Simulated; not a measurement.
# Ta3Ge6, r2SCAN: a self-consistent calculation at fixed positions

Program: an electronic-structure code (development build), plane waves with its own PAW datasets. The cell matches entry 1539265 of the Crystallography Open Database, at 0.979 times its volume per atom.

## Input

Lengths are in Å, energies in eV and positions fractional. Keys for the starting density, mixing and convergence are left out.

```yaml
crystal:
  lattice:
    - [2.461409, 4.263281, 0.0]
    - [-2.461409, 4.263281, 0.0]
    - [0.0, 0.0, 7.595715]
  atoms:
    - { symbol: Ta, position: [0.5, 0.5, 0.5] }
    - { symbol: Ta, position: [0.5, 0.0, 0.83333] }
    - { symbol: Ta, position: [0.0, 0.5, 0.16667] }
    - { symbol: Ge, position: [0.167, 0.167, 0.5] }
    - { symbol: Ge, position: [0.833, 0.334, 0.83333] }
    - { symbol: Ge, position: [0.666, 0.167, 0.16667] }
    - { symbol: Ge, position: [0.833, 0.833, 0.5] }
    - { symbol: Ge, position: [0.167, 0.666, 0.83333] }
    - { symbol: Ge, position: [0.334, 0.833, 0.16667] }
kpoints:
  mp_grid: { grid: [4, 4, 3], shift: [0.0, 0.0, 0.0] }
magnetization:
  spin_polarized: false
scf:
  occupations: { method: fermi_dirac }
  lower_state_search: "off"
hamiltonian:
  pseudopotentials: { kind: paw }
  xc: r2scan
basis:
  ecutwfc: 500
```

## Result

- Free energy: -55650.4421 eV per cell, -6183.3825 eV per atom (its zero depends on the PAW datasets)
- Energy extrapolated to zero smearing: -55650.3713 eV per cell
- Valence electrons: 123
- k-points at the start of the run: 8
- Spin: not polarised

Electrons near each atom are the smooth valence density's integral over a sphere (radii in Å: Ta 1.40, Ge 1.40). The spheres may overlap, only waves up to 11 Å⁻¹ are summed, and the values aren't ionic charges.

| Atom | Electrons |
|---|---|
| Ta 1 | 10.93 |
| Ta 2 | 10.93 |
| Ta 3 | 10.93 |
| Ge 4 | 12.96 |
| Ge 5 | 12.96 |
| Ge 6 | 12.96 |
| Ge 7 | 12.96 |
| Ge 8 | 12.96 |
| Ge 9 | 12.96 |

Long-wave Fourier components of the smooth valence density, as its integral over the cell times exp(-iG·r), in electrons:

| h k l | d, Å | Re | Im |
|---|---|---|---|
| 0 1 0 | 4.263 | 2.25 | 0.00 |
| 1 0 0 | 4.263 | 2.25 | 0.00 |
| 1 1 0 | 4.263 | 2.25 | 0.00 |
| 0 1 1 | 3.718 | -2.68 | -4.64 |
| 0 1 -1 | 3.718 | -2.68 | 4.64 |
| 1 0 1 | 3.718 | -2.68 | 4.64 |
| 1 0 -1 | 3.718 | -2.68 | -4.64 |
| 1 1 1 | 3.718 | 5.36 | 0.00 |
| 1 1 -1 | 3.718 | 5.36 | 0.00 |
| 0 1 2 | 2.836 | 3.27 | -5.67 |
| 0 1 -2 | 2.836 | 3.27 | 5.67 |
| 1 0 2 | 2.836 | 3.27 | 5.67 |
| 1 0 -2 | 2.836 | 3.27 | -5.67 |
| 1 1 2 | 2.836 | -6.54 | 0.00 |

This state isn't known to be the ground state.
